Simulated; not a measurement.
# Cr2O2Au2, a composed functional: a self-consistent calculation at fixed positions

Program: an electronic-structure code (development build), plane waves with its own PAW datasets. The cell is a known structure type with other elements put in, at an estimated volume. It was generated, and needn't be a real material.

## Input

Lengths are in Å, energies in eV and positions fractional. Keys for the starting density, mixing and convergence are left out.

```yaml
crystal:
  lattice:
    - [3.34935446, 0.0, 0.0]
    - [0.0, 3.34010206, 0.0]
    - [0.0, 0.0, 7.0965592]
  atoms:
    - { symbol: Cr, position: [0.0, 0.5, 0.07], spin: 3.0 }
    - { symbol: Cr, position: [0.5, 0.0, 0.93], spin: 3.0 }
    - { symbol: O, position: [0.0, 0.0, 0.94], spin: 0.0 }
    - { symbol: O, position: [0.5, 0.5, 0.06], spin: 0.0 }
    - { symbol: Au, position: [0.0, 0.0, 0.3], spin: 0.0 }
    - { symbol: Au, position: [0.5, 0.5, 0.7], spin: 0.0 }
kpoints:
  mp_grid: { grid: [5, 5, 3], shift: [0, 0, 0] }
magnetization:
  spin_polarized: true
scf:
  occupations: { method: fermi_dirac }
hamiltonian:
  pseudopotentials: { kind: paw }
  xc:
    exchange: pbe
    correlation: pbe
    exx: { coeff: 0.3, omega: 0.137 }
basis:
  ecutwfc: 420
```

## Result

- Free energy: -34186.8611 eV per cell, -5697.8102 eV per atom (its zero depends on the PAW datasets)
- Energy extrapolated to zero smearing: -34186.8593 eV per cell
- Valence electrons: 78
- k-points at the start of the run: 18
- Spin: collinear
- Total spin moment of the cell: about 0.0 μB

Electrons near each atom are the smooth valence density's integral over a sphere (radii in Å: Cr 1.40, O 0.95, Au 1.40). The spheres may overlap, only waves up to 11 Å⁻¹ are summed, and the values aren't ionic charges. The spin moments are the program's own, from other spheres that don't overlap.

| Atom | Electrons | Spin moment, μB |
|---|---|---|
| Cr 1 | 16.17 | 2.03 |
| Cr 2 | 16.17 | -2.03 |
| O 3 | 6.21 | -0.07 |
| O 4 | 6.21 | 0.07 |
| Au 5 | 18.03 | -0.01 |
| Au 6 | 18.03 | 0.01 |

Long-wave Fourier components of the smooth valence density, as its integral over the cell times exp(-iG·r), in electrons:

| h k l | d, Å | Re | Im |
|---|---|---|---|
| 0 0 1 | 7.097 | 23.1 | 0.00 |
| 0 0 2 | 3.548 | -1.68 | 0.00 |
| 1 0 1 | 3.029 | 0.00 | -27.2 |
| 1 0 -1 | 3.029 | 0.00 | 27.2 |
| 0 1 1 | 3.022 | 0.00 | -11.2 |
| 0 1 -1 | 3.022 | 0.00 | 11.2 |
| 1 0 2 | 2.436 | 0.00 | 3.77 |
| 1 0 -2 | 2.436 | 0.00 | -3.77 |
| 0 1 2 | 2.432 | 0.00 | 28.7 |
| 0 1 -2 | 2.432 | 0.00 | -28.7 |
| 0 0 3 | 2.365 | 21.7 | 0.00 |
| 1 1 0 | 2.365 | 10.1 | 0.00 |
| 1 -1 0 | 2.365 | 10.1 | 0.00 |
| 1 1 1 | 2.244 | -12.1 | 0.00 |

This state isn't known to be the ground state.
